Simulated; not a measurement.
# Th4Ga2, LDA with spin-orbit coupling: a self-consistent calculation at fixed positions

Program: an electronic-structure code (development build), plane waves with its own PAW datasets. The cell is strained, with displaced atoms. It was generated, and needn't be a real material.

## Input

Lengths are in Å, energies in eV and positions fractional. Keys for the starting density, mixing and convergence are left out.

```yaml
crystal:
  lattice:
    - [-0.000546, 0.001036, 5.980993]
    - [3.760345, -3.759877, 2.989502]
    - [3.759451, 3.758436, -2.990189]
  atoms:
    - { symbol: Th, position: [0.661134, 0.487686, 0.85752] }
    - { symbol: Th, position: [0.194339, 0.167127, 0.51522] }
    - { symbol: Th, position: [0.322374, 0.490908, 0.160078] }
    - { symbol: Th, position: [0.770409, 0.84563, 0.444778] }
    - { symbol: Ga, position: [0.252567, 0.004514, 0.988287] }
    - { symbol: Ga, position: [0.734482, 0.036331, 0.992959] }
kpoints:
  mp_grid: { grid: [4, 4, 4], shift: [0.0, 0.5, 0.5] }
magnetization:
  noncollinear: true
  spin_orbit: true
scf:
  occupations: { method: fermi_dirac }
hamiltonian:
  pseudopotentials: { kind: paw_fr }
  xc: lda
basis:
  ecutwfc: 420
```

## Result

- Free energy: -59184.5339 eV per cell, -9864.0890 eV per atom (its zero depends on the PAW datasets)
- Energy extrapolated to zero smearing: -59184.4220 eV per cell
- Valence electrons: 74
- k-points at the start of the run: 32
- Spin: spinor wavefunctions, with every site's spin moment under 0.01 μB

Electrons near each atom are the smooth valence density's integral over a sphere (radii in Å: Th 1.40, Ga 1.40). The spheres may overlap, only waves up to 11 Å⁻¹ are summed, and the values aren't ionic charges.

| Atom | Electrons |
|---|---|
| Th 1 | 8.58 |
| Th 2 | 8.56 |
| Th 3 | 8.55 |
| Th 4 | 8.57 |
| Ga 5 | 12.26 |
| Ga 6 | 12.27 |

Long-wave Fourier components of the smooth valence density, as its integral over the cell times exp(-iG·r), in electrons:

| h k l | d, Å | Re | Im |
|---|---|---|---|
| 0 1 0 | 5.318 | 15.0 | -4.41 |
| 0 0 1 | 5.316 | 16.5 | -1.18 |
| 1 0 0 | 4.682 | -4.96 | -0.03 |
| 1 0 -1 | 4.681 | -1.83 | 0.80 |
| 1 1 0 | 4.681 | -2.06 | 0.05 |
| 1 1 -1 | 4.680 | 2.25 | -1.60 |
| 0 1 1 | 3.760 | 10.1 | -1.83 |
| 0 1 -1 | 3.760 | 5.56 | -3.30 |
| 2 1 -1 | 2.990 | -3.97 | 4.02 |
| 1 -1 0 | 2.932 | 7.29 | 0.47 |
| 1 -1 -1 | 2.932 | -13.3 | -0.64 |
| 1 2 0 | 2.931 | -8.02 | -1.44 |
| 1 0 1 | 2.931 | -7.97 | -0.05 |
| 1 2 -1 | 2.931 | 12.2 | -0.64 |

This state isn't known to be the ground state.
